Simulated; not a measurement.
# O2S6Na6P2, r2SCAN: a self-consistent calculation at fixed positions

Program: an electronic-structure code (development build), plane waves with its own PAW datasets. The cell is strained, with displaced atoms. It was generated, and needn't be a real material. It carries a charge of +1 e.

## Input

Lengths are in Å, energies in eV and positions fractional. Keys for the starting density, mixing and convergence are left out.

```yaml
crystal:
  lattice:
    - [4.945372, 5.989822, -0.085823]
    - [4.695046, -5.783632, 0.114914]
    - [-0.018146, 0.103136, -5.894753]
  atoms:
    - { symbol: O, position: [0.799998, 0.203643, 0.373666] }
    - { symbol: O, position: [0.195289, 0.792506, 0.905929] }
    - { symbol: S, position: [0.603907, 0.372453, 0.700294] }
    - { symbol: S, position: [0.397245, 0.606499, 0.247489] }
    - { symbol: Na, position: [0.315698, 0.067084, 0.768422] }
    - { symbol: Na, position: [0.713138, 0.929895, 0.262569] }
    - { symbol: Na, position: [0.916168, 0.678103, 0.7632] }
    - { symbol: Na, position: [0.083778, 0.31591, 0.246325] }
    - { symbol: S, position: [0.668815, 0.945193, 0.780665] }
    - { symbol: S, position: [0.313362, 0.055268, 0.221672] }
    - { symbol: S, position: [0.066635, 0.301818, 0.763299] }
    - { symbol: S, position: [0.950672, 0.699054, 0.256871] }
    - { symbol: P, position: [0.795296, 0.193432, 0.651774] }
    - { symbol: P, position: [0.216707, 0.783447, 0.14048] }
    - { symbol: Na, position: [0.357217, 0.627859, 0.729907] }
    - { symbol: Na, position: [0.614022, 0.344111, 0.200102] }
kpoints:
  mp_grid: { grid: [3, 3, 3], shift: [0.5, 0.0, 0.5] }
magnetization:
  spin_polarized: false
scf:
  occupations: { method: fermi_dirac }
  lower_state_search: "off"
hamiltonian:
  pseudopotentials: { kind: paw }
  xc: r2scan
total_charge: 1
basis:
  ecutwfc: 500
```

## Result

- Free energy: -17039.7899 eV per cell, -1064.9869 eV per atom (its zero depends on the PAW datasets)
- Energy extrapolated to zero smearing: -17039.6578 eV per cell
- Valence electrons: 111
- k-points at the start of the run: 14
- Spin: not polarised

Electrons near each atom are the smooth valence density's integral over a sphere (radii in Å: O 0.95, S 1.32, Na 1.40, P 1.39). The spheres may overlap, only waves up to 11 Å⁻¹ are summed, and the values aren't ionic charges.

| Atom | Electrons |
|---|---|
| O 1 | 5.79 |
| O 2 | 6.08 |
| S 3 | 5.28 |
| S 4 | 5.28 |
| Na 5 | 8.32 |
| Na 6 | 8.37 |
| Na 7 | 8.22 |
| Na 8 | 8.26 |
| S 9 | 5.37 |
| S 10 | 5.41 |
| S 11 | 5.26 |
| S 12 | 5.32 |
| P 13 | 5.66 |
| P 14 | 7.05 |
| Na 15 | 8.32 |
| Na 16 | 8.28 |

Long-wave Fourier components of the smooth valence density, as the integral over the cell of the density times exp(-iG·r), in electrons:

| h k l | d, Å | Re | Im |
|---|---|---|---|
| 1 0 0 | 7.614 | 0.28 | -1.34 |
| 0 1 0 | 7.301 | 1.98 | -1.29 |
| 0 0 1 | 5.892 | 4.10 | -0.82 |
| 1 -1 0 | 5.880 | -13.2 | 0.22 |
| 1 1 0 | 4.817 | 5.85 | 4.37 |
| 1 0 1 | 4.698 | 9.59 | -12.3 |
| 0 1 -1 | 4.647 | 11.6 | 10.0 |
| 1 0 -1 | 4.622 | -9.62 | -10.3 |
| 0 1 1 | 4.526 | -8.78 | 8.07 |
| 1 -1 1 | 4.236 | 7.48 | -11.2 |
| 1 -1 -1 | 4.092 | -10.2 | -7.90 |
| 2 0 0 | 3.807 | -14.0 | 0.91 |
| 1 1 -1 | 3.743 | -3.77 | 1.49 |
| 1 1 1 | 3.716 | 2.00 | -2.49 |

This state isn't known to be the ground state.
